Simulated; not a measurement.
# La2Pd2K2O6, PBE: a self-consistent calculation at fixed positions

Program: an electronic-structure code (development build), plane waves with its own PAW datasets. The cell is disordered. It was generated, and needn't be a real material.

## Input

Lengths are in Å, energies in eV and positions fractional. Keys for the starting density, mixing and convergence are left out.

```yaml
crystal:
  lattice:
    - [5.701466, 0.479777, 1.395254]
    - [-0.922483, 5.991341, -0.119189]
    - [-0.846145, -0.476319, 5.756418]
  atoms:
    - { symbol: La, position: [0.181427, 0.067412, 0.97076] }
    - { symbol: La, position: [0.203164, 0.588851, 0.225962] }
    - { symbol: Pd, position: [0.291575, 0.565635, 0.716508] }
    - { symbol: Pd, position: [0.595157, 0.818001, 0.924627] }
    - { symbol: K, position: [0.798028, 0.397428, 0.82303] }
    - { symbol: K, position: [0.706658, 0.137726, 0.308374] }
    - { symbol: O, position: [0.816506, 0.996434, 0.683908] }
    - { symbol: O, position: [0.527813, 0.050423, 0.69148] }
    - { symbol: O, position: [0.799978, 0.713873, 0.31527] }
    - { symbol: O, position: [0.342524, 0.299137, 0.461661] }
    - { symbol: O, position: [0.06369, 0.226223, 0.512339] }
    - { symbol: O, position: [0.360568, 0.910084, 0.486123] }
kpoints:
  mp_grid: { grid: [3, 3, 3], shift: [0.5, 0.5, 0.5] }
magnetization:
  spin_polarized: false
scf:
  occupations: { method: fermi_dirac }
  lower_state_search: "off"
hamiltonian:
  pseudopotentials: { kind: paw }
  xc: pbe
basis:
  ecutwfc: 420
```

## Result

- Free energy: -32915.4246 eV per cell, -2742.9520 eV per atom (its zero depends on the PAW datasets)
- Energy extrapolated to zero smearing: -32915.3220 eV per cell
- Valence electrons: 112
- k-points at the start of the run: 14
- Spin: not polarised

Electrons near each atom are the smooth valence density's integral over a sphere (radii in Å: La 1.40, Pd 1.40, K 1.40, O 0.95). The spheres may overlap, only waves up to 11 Å⁻¹ are summed, and the values aren't ionic charges.

| Atom | Electrons |
|---|---|
| La 1 | 8.19 |
| La 2 | 8.27 |
| Pd 3 | 17.28 |
| Pd 4 | 17.34 |
| K 5 | 7.98 |
| K 6 | 8.01 |
| O 7 | 5.45 |
| O 8 | 5.47 |
| O 9 | 5.38 |
| O 10 | 5.50 |
| O 11 | 5.43 |
| O 12 | 5.42 |

Long-wave Fourier components of the smooth valence density, as its integral over the cell times exp(-iG·r), in electrons:

| h k l | d, Å | Re | Im |
|---|---|---|---|
| 0 1 0 | 6.032 | 4.77 | 8.09 |
| 1 0 0 | 5.855 | -14.3 | -6.82 |
| 0 0 1 | 5.801 | -2.71 | 19.7 |
| 1 -1 0 | 4.345 | -6.54 | 30.2 |
| 0 1 -1 | 4.341 | 5.18 | 16.2 |
| 1 0 1 | 4.300 | -0.33 | -0.10 |
| 1 1 0 | 4.071 | -8.73 | 4.34 |
| 0 1 1 | 4.038 | -1.48 | 11.8 |
| 1 0 -1 | 3.962 | -7.62 | 19.3 |
| 1 -1 1 | 3.682 | -13.7 | -0.63 |
| 1 1 1 | 3.345 | -1.23 | -9.32 |
| 1 1 -1 | 3.320 | -6.88 | -16.1 |
| 1 -1 -1 | 3.304 | 17.1 | 4.66 |
| 0 2 0 | 3.016 | 3.27 | -5.74 |

This state isn't known to be the ground state.
